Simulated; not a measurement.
# SiSc2F6, a composed functional: a self-consistent calculation at fixed positions

Program: an electronic-structure code (development build), plane waves with its own PAW datasets. The cell is a known structure type with other elements put in, then strained and with its atoms displaced. It was generated, and needn't be a real material.

## Input

Lengths are in Å, energies in eV and positions fractional. Keys for the starting density, mixing and convergence are left out.

```yaml
crystal:
  lattice:
    - [0.046723, 3.686786, 3.656396]
    - [3.624582, 0.102114, 3.601006]
    - [3.792439, 3.799253, -0.065743]
  atoms:
    - { symbol: Si, position: [0.004755, 0.000738, 0.007191] }
    - { symbol: Sc, position: [0.247744, 0.248226, 0.233427] }
    - { symbol: Sc, position: [0.747561, 0.767401, 0.727714] }
    - { symbol: F, position: [0.799406, 0.201813, 0.218614] }
    - { symbol: F, position: [0.199726, 0.82947, 0.193776] }
    - { symbol: F, position: [0.206498, 0.783755, 0.808844] }
    - { symbol: F, position: [0.810772, 0.209672, 0.799374] }
    - { symbol: F, position: [0.229317, 0.190478, 0.790319] }
    - { symbol: F, position: [0.78453, 0.797136, 0.200231] }
kpoints:
  mp_grid: { grid: [4, 5, 4], shift: [0.5, 0.5, 0.0] }
magnetization:
  spin_polarized: false
scf:
  occupations: { method: fermi_dirac }
  lower_state_search: "off"
hamiltonian:
  pseudopotentials: { kind: paw }
  xc:
    exchange: { pbe: { weight: 1.0, kappa: 1.229, mu: 0.178 } }
    correlation: pbe
total_charge: -1
basis:
  ecutwfc: 420
```

## Result

- Free energy: -9698.4902 eV per cell, -1077.6100 eV per atom (its zero depends on the PAW datasets)
- Energy extrapolated to zero smearing: -9698.3450 eV per cell
- Valence electrons: 69
- k-points at the start of the run: 40
- Spin: not polarised

Electrons near each atom are the smooth valence density's integral over a sphere (radii in Å: Si 1.40, Sc 1.40, F 0.96). The spheres may overlap, only waves up to 11 Å⁻¹ are summed, and the values aren't ionic charges.

| Atom | Electrons |
|---|---|
| Si 1 | 14.90 |
| Sc 2 | 9.77 |
| Sc 3 | 9.77 |
| F 4 | 6.98 |
| F 5 | 7.07 |
| F 6 | 6.97 |
| F 7 | 7.00 |
| F 8 | 6.98 |
| F 9 | 6.95 |

Long-wave Fourier components of the smooth valence density, as its integral over the cell times exp(-iG·r), in electrons:

| h k l | d, Å | Re | Im |
|---|---|---|---|
| 0 0 1 | 4.381 | 12.6 | -0.23 |
| 1 1 1 | 4.278 | 10.8 | -0.82 |
| 1 0 0 | 4.207 | 11.8 | -0.38 |
| 0 1 0 | 4.123 | 14.4 | -0.31 |
| 1 0 1 | 3.687 | 0.92 | -3.44 |
| 0 1 1 | 3.679 | -0.06 | -1.13 |
| 1 1 0 | 3.660 | -0.29 | -1.01 |
| 1 1 2 | 2.683 | 5.44 | 5.09 |
| 1 0 -1 | 2.638 | 4.69 | -1.69 |
| 0 1 -1 | 2.599 | 6.10 | 0.39 |
| 2 1 1 | 2.596 | 4.82 | 1.80 |
| 1 2 1 | 2.553 | 4.27 | -2.53 |
| 1 -1 0 | 2.532 | 5.68 | -0.24 |
| 0 1 2 | 2.275 | -1.85 | 0.75 |

This state isn't known to be the ground state.
